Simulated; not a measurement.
# SnTl2As2S6, PBE: a self-consistent calculation at fixed positions

Program: an electronic-structure code (development build), plane waves with its own PAW datasets. The cell matches entry 9012866 of the Crystallography Open Database, at 1.015 times its volume per atom.

## Input

Lengths are in Å, energies in eV and positions fractional. Keys for the starting density, mixing and convergence are left out.

```yaml
crystal:
  lattice:
    - [6.712838, 0.0, 0.0]
    - [-3.356419, 5.813489, 0.0]
    - [0.0, 0.0, 7.199218]
  atoms:
    - { symbol: Sn, position: [0.0, 0.0, 0.0] }
    - { symbol: Tl, position: [0.33333, 0.66667, 0.3823] }
    - { symbol: Tl, position: [0.66667, 0.33333, 0.6177] }
    - { symbol: As, position: [0.33333, 0.66667, 0.9266] }
    - { symbol: As, position: [0.66667, 0.33333, 0.0734] }
    - { symbol: S, position: [0.2051, 0.3346, 0.7684] }
    - { symbol: S, position: [0.6654, 0.8705, 0.7684] }
    - { symbol: S, position: [0.1295, 0.7949, 0.7684] }
    - { symbol: S, position: [0.7949, 0.6654, 0.2316] }
    - { symbol: S, position: [0.3346, 0.1295, 0.2316] }
    - { symbol: S, position: [0.8705, 0.2051, 0.2316] }
kpoints:
  mp_grid: { grid: [3, 3, 3], shift: [0.0, 0.0, 0.5] }
magnetization:
  spin_polarized: false
scf:
  occupations: { method: fermi_dirac }
  lower_state_search: "off"
hamiltonian:
  pseudopotentials: { kind: paw }
  xc: pbe
basis:
  ecutwfc: 420
```

## Result

- Free energy: -44040.5036 eV per cell, -4003.6821 eV per atom (its zero depends on the PAW datasets)
- Energy extrapolated to zero smearing: -44040.5022 eV per cell
- Valence electrons: 106
- k-points at the start of the run: 8
- Spin: not polarised

Electrons near each atom are the smooth valence density's integral over a sphere (radii in Å: Sn 1.40, Tl 1.40, As 1.40, S 1.32). The spheres may overlap, only waves up to 11 Å⁻¹ are summed, and the values aren't ionic charges.

| Atom | Electrons |
|---|---|
| Sn 1 | 12.23 |
| Tl 2 | 11.12 |
| Tl 3 | 11.12 |
| As 4 | 14.18 |
| As 5 | 14.18 |
| S 6 | 5.32 |
| S 7 | 5.32 |
| S 8 | 5.32 |
| S 9 | 5.32 |
| S 10 | 5.32 |
| S 11 | 5.32 |

Long-wave Fourier components of the smooth valence density, as its integral over the cell times exp(-iG·r), in electrons:

| h k l | d, Å | Re | Im |
|---|---|---|---|
| 0 0 1 | 7.199 | 23.7 | 0.00 |
| 1 0 0 | 5.814 | -7.70 | 0.00 |
| 1 -1 0 | 5.814 | -7.70 | 0.00 |
| 0 1 0 | 5.814 | -7.70 | 0.00 |
| 1 0 1 | 4.523 | 12.2 | 0.00 |
| 1 0 -1 | 4.523 | 2.02 | 0.00 |
| 1 -1 1 | 4.523 | 2.02 | 0.00 |
| 1 -1 -1 | 4.523 | 12.2 | 0.00 |
| 0 1 1 | 4.523 | 2.02 | 0.00 |
| 0 1 -1 | 4.523 | 12.2 | 0.00 |
| 0 0 2 | 3.600 | 4.21 | 0.00 |
| 2 -1 0 | 3.356 | 38.7 | 0.00 |
| 1 1 0 | 3.356 | 38.7 | 0.00 |
| 1 -2 0 | 3.356 | 38.7 | 0.00 |

This state isn't known to be the ground state.
